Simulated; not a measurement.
# Yb2P2DyPd3, r2SCAN: a self-consistent calculation at fixed positions

Program: an electronic-structure code (development build), plane waves with its own PAW datasets. The cell is a stack of two films. It was generated, and needn't be a real material.

## Input

Lengths are in Å, energies in eV and positions fractional. Keys for the starting density, mixing and convergence are left out.

```yaml
crystal:
  lattice:
    - [5.600194, -0.068328, 0.106152]
    - [-0.048315, 4.1751, -0.117406]
    - [0.141491, -0.221313, 7.533904]
  atoms:
    - { symbol: Yb, position: [0.1945, 0.684153, 0.129783] }
    - { symbol: Yb, position: [0.699473, 0.169265, 0.382605] }
    - { symbol: P, position: [0.676747, 0.690816, 0.126162] }
    - { symbol: P, position: [0.212458, 0.233007, 0.391364] }
    - { symbol: Dy, position: [0.21309, 0.903575, 0.678038] }
    - { symbol: Pd, position: [0.444172, 0.391868, 0.8807] }
    - { symbol: Pd, position: [0.70886, 0.900802, 0.679768] }
    - { symbol: Pd, position: [0.968239, 0.395765, 0.863736] }
kpoints:
  mp_grid: { grid: [3, 4, 3], shift: [0.0, 0.0, 0.5] }
magnetization:
  spin_polarized: false
scf:
  occupations: { method: fermi_dirac }
  lower_state_search: standard
hamiltonian:
  pseudopotentials: { kind: paw }
  xc: r2scan
basis:
  ecutwfc: 500
```

## Result

- Free energy: -60705.7617 eV per cell, -7588.2202 eV per atom (its zero depends on the PAW datasets)
- Energy extrapolated to zero smearing: -60705.4636 eV per cell
- Valence electrons: 132
- k-points at the start of the run: 19
- Spin: not polarised

Electrons near each atom are the smooth valence density's integral over a sphere (radii in Å: Yb 1.40, P 1.39, Dy 1.40, Pd 1.40). The spheres may overlap, only waves up to 11 Å⁻¹ are summed, and the values aren't ionic charges.

| Atom | Electrons |
|---|---|
| Yb 1 | 22.17 |
| Yb 2 | 22.09 |
| P 3 | 4.49 |
| P 4 | 4.58 |
| Dy 5 | 17.96 |
| Pd 6 | 17.39 |
| Pd 7 | 17.33 |
| Pd 8 | 17.36 |

Long-wave Fourier components of the smooth valence density, as its integral over the cell times exp(-iG·r), in electrons:

| h k l | d, Å | Re | Im |
|---|---|---|---|
| 0 0 1 | 7.521 | 6.55 | 18.6 |
| 1 0 0 | 5.596 | 0.34 | -3.77 |
| 1 0 1 | 4.571 | 8.33 | -22.1 |
| 1 0 -1 | 4.413 | 5.54 | -24.2 |
| 0 1 0 | 4.169 | 2.56 | -0.18 |
| 0 0 2 | 3.760 | -17.4 | 4.96 |
| 0 1 -1 | 3.737 | -36.3 | 3.51 |
| 0 1 1 | 3.562 | -37.2 | 13.5 |
| 1 -1 0 | 3.379 | -29.9 | 5.83 |
| 1 1 0 | 3.308 | 19.1 | 22.7 |
| 1 0 2 | 3.176 | -30.2 | -7.35 |
| 1 -1 1 | 3.164 | 4.47 | 19.5 |
| 1 0 -2 | 3.070 | 23.8 | 10.9 |
| 1 1 -1 | 3.055 | -16.3 | 16.3 |

This state isn't known to be the ground state.
